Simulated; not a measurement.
# O2BrPrCr, ωPBEh: a self-consistent calculation at fixed positions

Program: an electronic-structure code (development build), plane waves with its own PAW datasets. The cell is a crystal's, with a point defect. It was generated, and needn't be a real material.

## Input

Lengths are in Å, energies in eV and positions fractional. Keys for the starting density, mixing and convergence are left out.

```yaml
crystal:
  lattice:
    - [4.304573, 0.002687, -0.0121]
    - [0.002687, 4.352114, 0.00543]
    - [-0.0121, 0.00543, 4.344106]
  atoms:
    - { symbol: O, position: [0.457514, 0.509545, 0.004272] }
    - { symbol: Br, position: [0.01088, 0.532263, 0.506155] }
    - { symbol: O, position: [0.483181, 0.985408, 0.515156] }
    - { symbol: Pr, position: [0.026979, 0.008832, 0.983519], spin: 2.0 }
    - { symbol: Cr, position: [0.530559, 0.500587, 0.517422], spin: 3.0 }
kpoints:
  mp_grid: { grid: [3, 3, 3], shift: [0, 0, 0] }
magnetization:
  spin_polarized: true
scf:
  occupations: { method: methfessel_paxton, width: 0.0811 }
hamiltonian:
  pseudopotentials: { kind: paw }
  xc: wpbeh
basis:
  ecutwfc: 420
```

## Result

- Free energy: -14231.4296 eV per cell, -2846.2859 eV per atom (its zero depends on the PAW datasets)
- Energy extrapolated to zero smearing: -14231.4299 eV per cell
- Valence electrons: 46
- k-points at the start of the run: 14
- Spin: collinear
- Total spin moment of the cell: about 6.0 μB

Electrons near each atom are the smooth valence density's integral over a sphere (radii in Å: O 0.95, Br 1.40, Pr 1.40, Cr 1.40). The spheres may overlap, only waves up to 11 Å⁻¹ are summed, and the values aren't ionic charges. The spin moments are the program's own, from other spheres that don't overlap.

| Atom | Electrons | Spin moment, μB |
|---|---|---|
| O 1 | 5.59 | -0.01 |
| Br 2 | 6.73 | 0.00 |
| O 3 | 5.59 | -0.02 |
| Pr 4 | 10.28 | 2.39 |
| Cr 5 | 13.79 | 2.85 |

Long-wave Fourier components of the smooth valence density, as its integral over the cell times exp(-iG·r), in electrons:

| h k l | d, Å | Re | Im |
|---|---|---|---|
| 0 1 0 | 4.352 | -7.44 | 1.33 |
| 0 0 1 | 4.344 | -7.48 | 2.65 |
| 1 0 0 | 4.304 | -8.94 | -1.56 |
| 0 1 1 | 3.078 | 8.93 | -1.08 |
| 0 1 -1 | 3.071 | 8.96 | -1.11 |
| 1 0 -1 | 3.066 | 12.2 | -2.75 |
| 1 1 0 | 3.062 | 12.0 | -2.32 |
| 1 -1 0 | 3.058 | 11.8 | -1.46 |
| 1 0 1 | 3.049 | 11.9 | -3.95 |
| 1 -1 -1 | 2.508 | 5.50 | 1.88 |
| 1 1 -1 | 2.506 | 5.36 | 0.96 |
| 1 1 1 | 2.500 | 6.03 | 2.52 |
| 1 -1 1 | 2.494 | 5.95 | 3.42 |
| 0 2 0 | 2.176 | 18.2 | -0.66 |

This state isn't known to be the ground state. A hybrid can settle in a wrong state on a partly filled d or f shell, so these values are doubtful.
